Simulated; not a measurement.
# Rb2I6Pt, PBE: a self-consistent calculation at fixed positions

Program: an electronic-structure code (development build), plane waves with its own PAW datasets. The cell is strained, with displaced atoms. It was generated, and needn't be a real material.

## Input

Lengths are in Å, energies in eV and positions fractional. Keys for the starting density, mixing and convergence are left out.

```yaml
crystal:
  lattice:
    - [-0.027759, 5.675075, 5.710726]
    - [5.435864, 0.03692, 5.646046]
    - [5.526543, 5.701075, -0.053759]
  atoms:
    - { symbol: Rb, position: [0.250915, 0.256907, 0.248139] }
    - { symbol: Rb, position: [0.747191, 0.742213, 0.753879] }
    - { symbol: I, position: [0.238953, 0.228504, 0.771764] }
    - { symbol: I, position: [0.768235, 0.745747, 0.240474] }
    - { symbol: I, position: [0.777305, 0.231098, 0.241966] }
    - { symbol: I, position: [0.24049, 0.76228, 0.755339] }
    - { symbol: I, position: [0.242818, 0.74672, 0.243775] }
    - { symbol: I, position: [0.776628, 0.219342, 0.766874] }
    - { symbol: Pt, position: [0.018944, 0.9833, 0.997705] }
kpoints:
  mp_grid: { grid: [3, 3, 3], shift: [0.0, 0.0, 0.0] }
magnetization:
  spin_polarized: false
scf:
  occupations: { method: fermi_dirac }
  lower_state_search: "off"
hamiltonian:
  pseudopotentials: { kind: paw }
  xc: pbe
basis:
  ecutwfc: 420
```

## Result

- Free energy: -64141.9885 eV per cell, -7126.8876 eV per atom (its zero depends on the PAW datasets)
- Energy extrapolated to zero smearing: -64141.9777 eV per cell
- Valence electrons: 138
- k-points at the start of the run: 14
- Spin: not polarised

Electrons near each atom are the smooth valence density's integral over a sphere (radii in Å: Rb 1.40, I 1.40, Pt 1.40). The spheres may overlap, only waves up to 11 Å⁻¹ are summed, and the values aren't ionic charges.

| Atom | Electrons |
|---|---|
| Rb 1 | 7.44 |
| Rb 2 | 7.44 |
| I 3 | 15.10 |
| I 4 | 15.07 |
| I 5 | 15.10 |
| I 6 | 15.15 |
| I 7 | 15.11 |
| I 8 | 15.10 |
| Pt 9 | 17.01 |

Long-wave Fourier components of the smooth valence density, as the integral over the cell of the density times exp(-iG·r), in electrons:

| h k l | d, Å | Re | Im |
|---|---|---|---|
| 0 0 1 | 6.557 | 22.6 | 0.02 |
| 1 0 0 | 6.516 | 25.1 | -2.31 |
| 1 1 1 | 6.473 | 21.5 | 0.05 |
| 0 1 0 | 6.416 | 22.2 | 2.13 |
| 1 1 0 | 5.704 | 30.7 | -1.71 |
| 1 0 1 | 5.669 | 30.7 | -2.04 |
| 0 1 1 | 5.494 | 30.1 | 4.34 |
| 2 1 1 | 4.025 | -0.20 | -2.26 |
| 0 1 -1 | 4.017 | 0.22 | -4.77 |
| 1 0 -1 | 4.000 | -0.03 | -1.12 |
| 1 1 2 | 3.968 | -0.37 | 0.67 |
| 1 -1 0 | 3.923 | 0.20 | 0.47 |
| 1 2 1 | 3.916 | -0.61 | 2.00 |
| 1 1 -1 | 3.448 | 8.46 | -0.85 |

This state isn't known to be the ground state.
